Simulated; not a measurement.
# PtF6Ir, PBE: a self-consistent calculation at fixed positions

Program: an electronic-structure code (development build), plane waves with its own PAW datasets. The cell is a known structure type with other elements put in, then strained and with its atoms displaced. It was generated, and needn't be a real material.

## Input

Lengths are in Å, energies in eV and positions fractional. Keys for the starting density, mixing and convergence are left out.

```yaml
crystal:
  lattice:
    - [2.53321, 4.51632, -0.014611]
    - [-2.552753, 4.527603, -0.032796]
    - [0.023337, -3.03996, 4.542146]
  atoms:
    - { symbol: Pt, position: [0.010341, 0.003527, 0.021765] }
    - { symbol: F, position: [0.245845, 0.625955, 0.726184] }
    - { symbol: F, position: [0.899679, 0.24867, 0.770447] }
    - { symbol: F, position: [0.64552, 0.860332, 0.739459] }
    - { symbol: F, position: [0.761654, 0.353811, 0.241329] }
    - { symbol: F, position: [0.131324, 0.755946, 0.280825] }
    - { symbol: F, position: [0.366417, 0.136013, 0.265208] }
    - { symbol: Ir, position: [0.513412, 0.509394, 0.509304] }
kpoints:
  mp_grid: { grid: [4, 4, 4], shift: [0.5, 0.0, 0.5] }
magnetization:
  spin_polarized: false
scf:
  occupations: { method: fermi_dirac }
  lower_state_search: "off"
hamiltonian:
  pseudopotentials: { kind: paw }
  xc: pbe
basis:
  ecutwfc: 420
```

## Result

- Free energy: -29299.7665 eV per cell, -3662.4708 eV per atom (its zero depends on the PAW datasets)
- Energy extrapolated to zero smearing: -29299.6812 eV per cell
- Valence electrons: 77
- k-points at the start of the run: 32
- Spin: not polarised

Electrons near each atom are the smooth valence density's integral over a sphere (radii in Å: Pt 1.40, F 0.96, Ir 1.40). The spheres may overlap, only waves up to 11 Å⁻¹ are summed, and the values aren't ionic charges.

| Atom | Electrons |
|---|---|
| Pt 1 | 17.56 |
| F 2 | 6.76 |
| F 3 | 6.73 |
| F 4 | 6.80 |
| F 5 | 6.85 |
| F 6 | 6.77 |
| F 7 | 6.78 |
| Ir 8 | 16.50 |

Long-wave Fourier components of the smooth valence density, as its integral over the cell times exp(-iG·r), in electrons:

| h k l | d, Å | Re | Im |
|---|---|---|---|
| 0 0 1 | 4.526 | -1.18 | -1.09 |
| 1 1 -1 | 4.304 | 0.89 | 0.73 |
| 1 0 0 | 4.208 | 2.85 | -0.45 |
| 0 1 0 | 4.207 | 1.17 | 0.00 |
| 1 1 0 | 3.745 | 28.8 | -3.00 |
| 0 1 -1 | 3.736 | 30.0 | -0.44 |
| 1 0 -1 | 3.705 | 29.5 | 2.31 |
| 1 1 -2 | 2.729 | 14.3 | 1.58 |
| 1 0 1 | 2.695 | 14.2 | -0.22 |
| 0 1 1 | 2.682 | 12.7 | -5.51 |
| 1 2 -1 | 2.598 | 5.36 | -1.18 |
| 2 1 -1 | 2.588 | 1.12 | -0.51 |
| 1 -1 0 | 2.543 | 5.02 | 0.50 |
| 0 1 -2 | 2.329 | -0.81 | 0.70 |

This state isn't known to be the ground state.
